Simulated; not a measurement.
# Br6Cr2Cs2, a composed functional: a self-consistent calculation at fixed positions

Program: an electronic-structure code (development build), plane waves with its own PAW datasets. The cell is disordered. It was generated, and needn't be a real material.

## Input

Lengths are in Å, energies in eV and positions fractional. Keys for the starting density, mixing and convergence are left out.

```yaml
crystal:
  lattice:
    - [8.885217, -1.475139, -0.670932]
    - [-0.019781, 6.785542, 0.227469]
    - [-0.829311, -1.269605, 5.879648]
  atoms:
    - { symbol: Br, position: [0.883632, 0.047141, 0.49407] }
    - { symbol: Br, position: [0.215994, 0.582278, 0.530616] }
    - { symbol: Br, position: [0.609321, 0.182064, 0.407399] }
    - { symbol: Br, position: [0.342281, 0.613784, 0.054088] }
    - { symbol: Br, position: [0.915876, 0.620725, 0.560925] }
    - { symbol: Br, position: [0.610273, 0.574748, 0.331767] }
    - { symbol: Cr, position: [0.057632, 0.281289, 0.115172] }
    - { symbol: Cr, position: [0.068994, 0.767069, 0.102624] }
    - { symbol: Cs, position: [0.288086, 0.122408, 0.6839] }
    - { symbol: Cs, position: [0.684535, 0.868588, 0.908117] }
kpoints:
  mp_grid: { grid: [2, 3, 3], shift: [0.5, 0.0, 0.0] }
magnetization:
  spin_polarized: false
scf:
  occupations: { method: fermi_dirac, width: 0.0768 }
  lower_state_search: "off"
hamiltonian:
  pseudopotentials: { kind: paw }
  xc: { exchange: { pbe: 0.54, rpw86: 0.46 }, correlation: pbe }
basis:
  ecutwfc: 420
```

## Result

- Free energy: -34957.9677 eV per cell, -3495.7968 eV per atom (its zero depends on the PAW datasets)
- Energy extrapolated to zero smearing: -34957.6786 eV per cell
- Valence electrons: 88
- k-points at the start of the run: 9
- Spin: not polarised

Electrons near each atom are the smooth valence density's integral over a sphere (radii in Å: Br 1.40, Cr 1.40, Cs 1.40). The spheres may overlap, only waves up to 11 Å⁻¹ are summed, and the values aren't ionic charges.

| Atom | Electrons |
|---|---|
| Br 1 | 5.98 |
| Br 2 | 6.02 |
| Br 3 | 6.02 |
| Br 4 | 5.99 |
| Br 5 | 5.96 |
| Br 6 | 5.98 |
| Cr 7 | 12.58 |
| Cr 8 | 12.59 |
| Cs 9 | 6.68 |
| Cs 10 | 6.69 |

Long-wave Fourier components of the smooth valence density, as its integral over the cell times exp(-iG·r), in electrons:

| h k l | d, Å | Re | Im |
|---|---|---|---|
| 1 0 0 | 8.708 | 17.6 | -6.57 |
| 0 1 0 | 6.541 | -2.44 | 6.75 |
| 0 0 1 | 5.846 | 3.23 | -13.0 |
| 1 -1 0 | 5.836 | 1.20 | 6.24 |
| 1 0 -1 | 5.402 | 9.07 | -1.98 |
| 0 1 -1 | 4.904 | 1.17 | -0.62 |
| 1 1 0 | 4.780 | -0.98 | 8.54 |
| 1 0 1 | 4.445 | 8.64 | -17.0 |
| 2 0 0 | 4.354 | 6.19 | -15.6 |
| 1 1 -1 | 4.311 | -0.31 | 6.60 |
| 1 -1 1 | 4.236 | 4.71 | 10.3 |
| 1 -1 -1 | 4.033 | -1.36 | 6.24 |
| 2 -1 0 | 4.025 | -2.88 | 4.23 |
| 0 1 1 | 3.963 | -0.19 | 12.9 |

This state isn't known to be the ground state.
